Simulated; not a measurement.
# N4F12H11Ga4, PBE: a self-consistent calculation at fixed positions

Program: an electronic-structure code (development build), plane waves with its own PAW datasets. The cell is a crystal's, with a point defect. It was generated, and needn't be a real material.

## Input

Lengths are in Å, energies in eV and positions fractional. Keys for the starting density, mixing and convergence are left out.

```yaml
crystal:
  lattice:
    - [-11.231142, -0.1945, -0.065992]
    - [-0.09725, -5.550929, 0.019764]
    - [0.078513, 2.757562, 5.090407]
  atoms:
    - { symbol: "N", position: [0.38315, 0.341219, 0.186109] }
    - { symbol: "N", position: [0.88471, 0.336838, 0.183454] }
    - { symbol: "N", position: [0.113359, 0.84892, 0.183099] }
    - { symbol: "N", position: [0.617972, 0.846739, 0.186724] }
    - { symbol: F, position: [0.358538, 0.949854, 0.410154] }
    - { symbol: F, position: [0.863902, 0.961633, 0.421041] }
    - { symbol: F, position: [0.142329, 0.45639, 0.416916] }
    - { symbol: F, position: [0.641159, 0.456199, 0.413119] }
    - { symbol: F, position: [0.249433, 0.420747, 0.823558] }
    - { symbol: F, position: [0.749592, 0.407552, 0.815617] }
    - { symbol: F, position: [0.25091, 0.916237, 0.816824] }
    - { symbol: F, position: [0.749163, 0.909624, 0.810801] }
    - { symbol: H, position: [0.359372, 0.54413, 0.268895] }
    - { symbol: H, position: [0.857435, 0.55041, 0.272986] }
    - { symbol: H, position: [0.140989, 0.726545, 0.271642] }
    - { symbol: H, position: [0.641179, 0.722273, 0.268488] }
    - { symbol: H, position: [0.138902, 0.047939, 0.277144] }
    - { symbol: H, position: [0.646, 0.044822, 0.265563] }
    - { symbol: H, position: [0.357155, 0.225799, 0.266097] }
    - { symbol: Ga, position: [0.372132, 0.147032, 0.805848] }
    - { symbol: Ga, position: [0.871651, 0.151655, 0.807123] }
    - { symbol: Ga, position: [0.127035, 0.655117, 0.807667] }
    - { symbol: Ga, position: [0.624495, 0.64442, 0.807153] }
    - { symbol: H, position: [0.468034, 0.368894, 0.231877] }
    - { symbol: H, position: [0.965617, 0.374262, 0.24025] }
    - { symbol: H, position: [0.033929, 0.867272, 0.231317] }
    - { symbol: H, position: [0.532029, 0.863823, 0.231185] }
    - { symbol: F, position: [0.000218, 0.386383, 0.77723] }
    - { symbol: F, position: [0.49911, 0.388126, 0.772589] }
    - { symbol: F, position: [0.996435, 0.88245, 0.772019] }
    - { symbol: F, position: [0.502595, 0.88941, 0.772845] }
kpoints:
  mp_grid: { grid: [2, 4, 4], shift: [0.5, 0.5, 0.0] }
magnetization:
  spin_polarized: false
scf:
  occupations: { method: cold, width: 0.0504 }
  lower_state_search: "off"
hamiltonian:
  pseudopotentials: { kind: paw }
  xc: pbe
basis:
  ecutwfc: 420
```

## Result

- Free energy: -26553.6420 eV per cell, -856.5691 eV per atom (its zero depends on the PAW datasets)
- Energy extrapolated to zero smearing: -26553.6384 eV per cell
- Valence electrons: 167
- k-points at the start of the run: 16
- Spin: not polarised

Electrons near each atom are the smooth valence density's integral over a sphere (radii in Å: N 1.02, F 0.96, H 0.66, Ga 1.40). The spheres may overlap, only waves up to 11 Å⁻¹ are summed, and the values aren't ionic charges.

| Atom | Electrons |
|---|---|
| N 1 | 5.59 |
| N 2 | 5.12 |
| N 3 | 5.60 |
| N 4 | 5.54 |
| F 5 | 6.67 |
| F 6 | 6.64 |
| F 7 | 6.67 |
| F 8 | 6.66 |
| F 9 | 6.75 |
| F 10 | 6.75 |
| F 11 | 6.74 |
| F 12 | 6.72 |
| H 13 | 0.93 |
| H 14 | 0.84 |
| H 15 | 0.86 |
| H 16 | 0.92 |
| H 17 | 0.93 |
| H 18 | 0.91 |
| H 19 | 0.96 |
| Ga 20 | 12.58 |
| Ga 21 | 12.71 |
| Ga 22 | 12.65 |
| Ga 23 | 12.62 |
| H 24 | 1.04 |
| H 25 | 1.09 |
| H 26 | 1.15 |
| H 27 | 1.01 |
| F 28 | 6.70 |
| F 29 | 6.72 |
| F 30 | 6.74 |
| F 31 | 6.74 |

Long-wave Fourier components of the smooth valence density, as its integral over the cell times exp(-iG·r), in electrons:

| h k l | d, Å | Re | Im |
|---|---|---|---|
| 1 0 0 | 11.225 | -0.52 | -0.67 |
| 2 0 0 | 5.613 | -2.43 | -0.63 |
| 0 0 1 | 5.100 | 14.0 | 52.6 |
| 0 1 0 | 4.889 | 0.24 | 0.78 |
| 0 1 -1 | 4.859 | -0.64 | -0.36 |
| 1 0 -1 | 4.664 | 1.06 | -0.76 |
| 1 0 1 | 4.622 | -1.12 | 0.05 |
| 1 1 0 | 4.524 | 0.79 | 0.34 |
| 1 1 -1 | 4.519 | -0.08 | -0.94 |
| 1 -1 0 | 4.442 | 0.22 | -0.52 |
| 1 -1 1 | 4.401 | -0.61 | -1.06 |
| 2 0 -1 | 3.797 | -0.79 | -0.38 |
| 2 0 1 | 3.752 | -2.27 | 0.11 |
| 3 0 0 | 3.742 | 1.01 | 0.91 |

This state isn't known to be the ground state.
